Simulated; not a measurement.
# Ba4Cd4Sb6, r2SCAN: a self-consistent calculation at fixed positions

Program: an electronic-structure code (development build), plane waves with its own PAW datasets. The cell is a slab in vacuum. It was generated, and needn't be a real material.

## Input

Lengths are in Å, energies in eV and positions fractional. Keys for the starting density, mixing and convergence are left out.

```yaml
crystal:
  lattice:
    - [9.107872, 0.0, 0.0]
    - [-1.223752, -4.573994, 0.0]
    - [0.0, 0.0, 26.39398124]
  atoms:
    - { symbol: Ba, position: [0.778206, 0.726393, 0.67363448] }
    - { symbol: Ba, position: [0.115755, 0.955606, 0.37671621] }
    - { symbol: Ba, position: [0.705786, 0.654578, 0.50996821] }
    - { symbol: Ba, position: [0.167502, 0.869307, 0.54714701] }
    - { symbol: Cd, position: [0.763563, 0.206482, 0.39132753] }
    - { symbol: Cd, position: [0.151123, 0.396933, 0.65375772] }
    - { symbol: Cd, position: [0.448431, 0.562647, 0.38121015] }
    - { symbol: Cd, position: [0.364389, 0.976103, 0.67795688] }
    - { symbol: Sb, position: [0.963257, 0.284337, 0.47801176] }
    - { symbol: Sb, position: [0.88348, 0.277699, 0.57080173] }
    - { symbol: Sb, position: [0.44934, 0.504205, 0.60884981] }
    - { symbol: Sb, position: [0.425436, 0.041656, 0.44466562] }
    - { symbol: Sb, position: [0.21708, 0.498513, 0.32204312] }
    - { symbol: Sb, position: [0.749399, 0.716672, 0.33823058] }
kpoints:
  mp_grid: { grid: [2, 4, 1], shift: [0.5, 0.0, 0.0] }
magnetization:
  spin_polarized: false
scf:
  occupations: { method: fermi_dirac }
  lower_state_search: "off"
hamiltonian:
  pseudopotentials: { kind: paw }
  xc: r2scan
efield:
  axis: 3
  dipole_correction: true
basis:
  ecutwfc: 500
```

## Result

- Free energy: -95928.6733 eV per cell, -6852.0481 eV per atom (its zero depends on the PAW datasets)
- Energy extrapolated to zero smearing: -95928.4637 eV per cell
- Valence electrons: 210
- k-points at the start of the run: 4
- Spin: not polarised

Electrons near each atom are the smooth valence density's integral over a sphere (radii in Å: Ba 1.40, Cd 1.40, Sb 1.40). The spheres may overlap, only waves up to 11 Å⁻¹ are summed, and the values aren't ionic charges.

| Atom | Electrons |
|---|---|
| Ba 1 | 7.31 |
| Ba 2 | 7.51 |
| Ba 3 | 7.41 |
| Ba 4 | 7.37 |
| Cd 5 | 18.76 |
| Cd 6 | 18.67 |
| Cd 7 | 18.83 |
| Cd 8 | 18.61 |
| Sb 9 | 13.31 |
| Sb 10 | 13.33 |
| Sb 11 | 13.13 |
| Sb 12 | 13.12 |
| Sb 13 | 13.24 |
| Sb 14 | 13.11 |

Long-wave Fourier components of the smooth valence density, as its integral over the cell times exp(-iG·r), in electrons:

| h k l | d, Å | Re | Im |
|---|---|---|---|
| 0 0 1 | 26.394 | -149 | -3.90 |
| 0 0 2 | 13.197 | 20.2 | 12.4 |
| 1 0 0 | 8.798 | -6.97 | -11.5 |
| 0 0 3 | 8.798 | 68.8 | -20.2 |
| 1 0 1 | 8.347 | 22.5 | 3.19 |
| 1 0 -1 | 8.347 | -18.2 | -2.65 |
| 1 0 2 | 7.321 | -15.5 | 9.31 |
| 1 0 -2 | 7.321 | 32.6 | 30.8 |
| 0 0 4 | 6.598 | -65.1 | 16.7 |
| 1 0 3 | 6.221 | -9.83 | -6.01 |
| 1 0 -3 | 6.221 | -25.5 | -44.4 |
| 1 0 4 | 5.279 | 35.8 | -10.9 |
| 1 0 -4 | 5.279 | 5.59 | 27.0 |
| 0 0 5 | 5.279 | 7.32 | -0.12 |

This state isn't known to be the ground state.
